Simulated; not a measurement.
# NiTh, a composed functional: a self-consistent calculation at fixed positions

Program: an electronic-structure code (development build), plane waves with its own PAW datasets. The cell is a known structure type with other elements put in, at an estimated volume. It was generated, and needn't be a real material.

## Input

Lengths are in Å, energies in eV and positions fractional. Keys for the starting density, mixing and convergence are left out.

```yaml
crystal:
  lattice:
    - [3.590742, 0.0, 0.0]
    - [0.0, 3.590742, 0.0]
    - [0.0, 0.0, 3.590742]
  atoms:
    - { symbol: Ni, position: [0.0, 0.0, 0.0] }
    - { symbol: Th, position: [0.5, 0.5, 0.5] }
kpoints:
  mp_grid: { grid: [3, 3, 3], shift: [0, 0, 0] }
magnetization:
  spin_polarized: false
scf:
  occupations: { method: fermi_dirac }
hamiltonian:
  pseudopotentials: { kind: paw }
  xc:
    exchange: hjs_pbesol
    correlation: pbesol
    exx: { coeff: 0.312, omega: 0.261 }
basis:
  ecutwfc: 420
```

## Result

The hybrid ran on the mesh above. Its free energy and density were then corrected to a 5×5×5 mesh, by adding the change that a PBEsol run showed between the two meshes.

- Free energy: -18930.5256 eV per cell, -9465.2628 eV per atom (its zero depends on the PAW datasets)
- Valence electrons: 30
- k-points at the start of the run: 4
- Spin: not polarised

Electrons near each atom are the smooth valence density's integral over a sphere (radii in Å: Ni 1.38, Th 1.40). The spheres may overlap, only waves up to 11 Å⁻¹ are summed, and the values aren't ionic charges.

| Atom | Electrons |
|---|---|
| Ni 1 | 17.59 |
| Th 2 | 8.51 |

Long-wave Fourier components of the smooth valence density, as the integral over the cell of the density times exp(-iG·r), in electrons:

| h k l | d, Å | Re | Im |
|---|---|---|---|
| 0 0 1 | 3.591 | 9.71 | 0.00 |
| 0 1 0 | 3.591 | 9.71 | 0.00 |
| 1 0 0 | 3.591 | 9.71 | 0.00 |
| 0 1 1 | 2.539 | 15.0 | 0.00 |
| 0 1 -1 | 2.539 | 15.0 | 0.00 |
| 1 0 1 | 2.539 | 15.0 | 0.00 |
| 1 0 -1 | 2.539 | 15.0 | 0.00 |
| 1 1 0 | 2.539 | 15.0 | 0.00 |
| 1 -1 0 | 2.539 | 15.0 | 0.00 |
| 1 1 1 | 2.073 | 9.46 | 0.00 |
| 1 1 -1 | 2.073 | 9.46 | 0.00 |
| 1 -1 1 | 2.073 | 9.46 | 0.00 |
| 1 -1 -1 | 2.073 | 9.46 | 0.00 |
| 0 0 2 | 1.795 | 9.99 | 0.00 |

This state isn't known to be the ground state. Spin polarisation was switched off, and a magnetic state may lie much lower.
